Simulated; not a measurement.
# Mn2O2S4Nd2, revPBE: a self-consistent calculation at fixed positions

Program: an electronic-structure code (development build), plane waves with its own PAW datasets. The cell is a known structure type with other elements put in, at an estimated volume. It was generated, and needn't be a real material.

## Input

Lengths are in Å, energies in eV and positions fractional. Keys for the starting density, mixing and convergence are left out.

```yaml
crystal:
  lattice:
    - [0.0, 0.0, 3.650891]
    - [0.027397, -7.848869, 0.0]
    - [5.685243, 0.0, 1.825446]
  atoms:
    - { symbol: Mn, position: [0.5, 0.5, 0.0], spin: 4.5 }
    - { symbol: Mn, position: [0.0, 0.0, 0.0], spin: -4.5 }
    - { symbol: O, position: [0.834, 0.939, 0.332] }
    - { symbol: O, position: [0.166, 0.061, 0.668] }
    - { symbol: S, position: [0.5444, 0.8014, 0.9112] }
    - { symbol: S, position: [0.4556, 0.1986, 0.0888] }
    - { symbol: Nd, position: [0.26579, 0.79306, 0.46842], spin: -3.0 }
    - { symbol: Nd, position: [0.73421, 0.20694, 0.53158], spin: -3.0 }
    - { symbol: S, position: [0.8634, 0.5303, 0.2732] }
    - { symbol: S, position: [0.1366, 0.4697, 0.7268] }
kpoints:
  mp_grid: { grid: [5, 3, 3], shift: [0.5, 0.0, 0.0] }
magnetization:
  spin_polarized: true
scf:
  occupations: { method: fermi_dirac }
hamiltonian:
  pseudopotentials: { kind: paw }
  xc: revpbe
basis:
  ecutwfc: 420
```

## Result

- Free energy: -27248.9326 eV per cell, -2724.8933 eV per atom (its zero depends on the PAW datasets)
- Energy extrapolated to zero smearing: -27248.8202 eV per cell
- Valence electrons: 94
- k-points at the start of the run: 23 (the crystal's symmetry wasn't imposed)
- Spin: collinear
- Total spin moment of the cell: about -6.5 μB

Electrons near each atom are the smooth valence density's integral over a sphere (radii in Å: Mn 1.40, O 0.95, S 1.32, Nd 1.40). The spheres may overlap, only waves up to 11 Å⁻¹ are summed, and the values aren't ionic charges. The spin moments are the program's own, from other spheres that don't overlap.

| Atom | Electrons | Spin moment, μB |
|---|---|---|
| Mn 1 | 14.48 | 3.08 |
| Mn 2 | 14.71 | -2.99 |
| O 3 | 5.74 | 0.02 |
| O 4 | 5.74 | 0.02 |
| S 5 | 5.43 | -0.01 |
| S 6 | 5.43 | -0.01 |
| Nd 7 | 11.60 | -2.93 |
| Nd 8 | 11.60 | -2.93 |
| S 9 | 5.41 | -0.02 |
| S 10 | 5.41 | -0.02 |

Long-wave Fourier components of the smooth valence density, as its integral over the cell times exp(-iG·r), in electrons:

| h k l | d, Å | Re | Im |
|---|---|---|---|
| 0 1 0 | 7.849 | 10.1 | 0.00 |
| 0 0 1 | 5.685 | 6.34 | 0.00 |
| 0 1 1 | 4.612 | -1.98 | 0.00 |
| 0 1 -1 | 4.597 | -11.0 | 0.00 |
| 0 2 0 | 3.924 | 17.1 | 0.00 |
| 1 0 1 | 3.476 | 1.36 | 0.00 |
| 1 0 0 | 3.476 | 1.36 | 0.00 |
| 0 2 1 | 3.235 | 28.4 | 0.00 |
| 0 2 -1 | 3.224 | 22.2 | 0.00 |
| 1 1 1 | 3.180 | 11.6 | 0.00 |
| 1 -1 0 | 3.180 | 11.6 | 0.00 |
| 1 -1 1 | 3.177 | 27.9 | 0.00 |
| 1 1 0 | 3.177 | 27.9 | 0.00 |
| 0 0 2 | 2.843 | 24.3 | 0.00 |

This state isn't known to be the ground state. An open f shell has many self-consistent states, and a run often ends in a higher one.
